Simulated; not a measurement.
# CrRb2F6, r2SCAN +U: a self-consistent calculation at fixed positions

Program: an electronic-structure code (development build), plane waves with its own PAW datasets. The cell matches entry 1541454 of the Crystallography Open Database, at 0.998 times its volume per atom.

## Input

Lengths are in Å, energies in eV and positions fractional. Keys for the starting density, mixing and convergence are left out.

```yaml
crystal:
  lattice:
    - [0.0, 4.25846393, 4.25846393]
    - [4.25846393, 0.0, 4.25846393]
    - [4.25846393, 4.25846393, 0.0]
  atoms:
    - { symbol: Cr, position: [0.0, 0.0, 0.0] }
    - { symbol: Rb, position: [0.25, 0.25, 0.25] }
    - { symbol: Rb, position: [0.75, 0.75, 0.75] }
    - { symbol: F, position: [0.798, 0.202, 0.202] }
    - { symbol: F, position: [0.202, 0.798, 0.202] }
    - { symbol: F, position: [0.202, 0.798, 0.798] }
    - { symbol: F, position: [0.798, 0.202, 0.798] }
    - { symbol: F, position: [0.202, 0.202, 0.798] }
    - { symbol: F, position: [0.798, 0.798, 0.202] }
kpoints:
  mp_grid: { grid: [4, 4, 4], shift: [0.0, 0.0, 0.0] }
magnetization:
  spin_polarized: true
scf:
  occupations: { method: fermi_dirac }
hamiltonian:
  pseudopotentials: { kind: paw }
  xc: r2scan
  hubbard:
    projectors: all-electron-ortho-atomic
    sites: [{ species: Cr, l: d, u_eff: 4.44 }]
basis:
  ecutwfc: 500
```

## Result

- Free energy: -14802.5647 eV per cell, -1644.7294 eV per atom (its zero depends on the PAW datasets)
- Energy extrapolated to zero smearing: -14802.5647 eV per cell
- Valence electrons: 74
- k-points at the start of the run: 36 (the crystal's symmetry wasn't imposed)
- Spin: collinear
- Total spin moment of the cell: about 2.0 μB

Electrons near each atom are the smooth valence density's integral over a sphere (radii in Å: Cr 1.40, Rb 1.40, F 0.96). The spheres may overlap, only waves up to 11 Å⁻¹ are summed, and the values aren't ionic charges. The spin moments are the program's own, from other spheres that don't overlap.

| Atom | Electrons | Spin moment, μB |
|---|---|---|
| Cr 1 | 17.26 | 1.54 |
| Rb 2 | 7.46 | 0.00 |
| Rb 3 | 7.46 | 0.00 |
| F 4 | 6.82 | 0.01 |
| F 5 | 6.82 | 0.01 |
| F 6 | 6.82 | 0.01 |
| F 7 | 6.82 | 0.01 |
| F 8 | 6.82 | 0.01 |
| F 9 | 6.82 | 0.01 |

Eigenvalues of the Hubbard occupation matrices (spin up; spin down):

- Cr 1 3d: 0.24 0.34 0.34 0.97 0.97; 0.15 0.15 0.18 0.30 0.30

Long-wave Fourier components of the smooth valence density, as its integral over the cell times exp(-iG·r), in electrons:

| h k l | d, Å | Re | Im |
|---|---|---|---|
| 0 0 1 | 4.917 | 23.0 | 0.00 |
| 0 1 0 | 4.917 | 22.9 | 0.00 |
| 1 0 0 | 4.917 | 22.9 | 0.00 |
| 1 1 1 | 4.917 | 22.9 | 0.00 |
| 0 1 1 | 4.258 | 13.9 | 0.00 |
| 1 0 1 | 4.258 | 13.9 | 0.00 |
| 1 1 0 | 4.258 | 13.9 | 0.00 |
| 0 1 -1 | 3.011 | 10.4 | 0.00 |
| 1 0 -1 | 3.011 | 10.4 | 0.00 |
| 1 1 2 | 3.011 | 10.4 | 0.00 |
| 1 2 1 | 3.011 | 10.3 | 0.00 |
| 1 -1 0 | 3.011 | 10.3 | 0.00 |
| 2 1 1 | 3.011 | 10.3 | 0.00 |
| 0 1 2 | 2.568 | 6.26 | 0.00 |

This state isn't known to be the ground state.
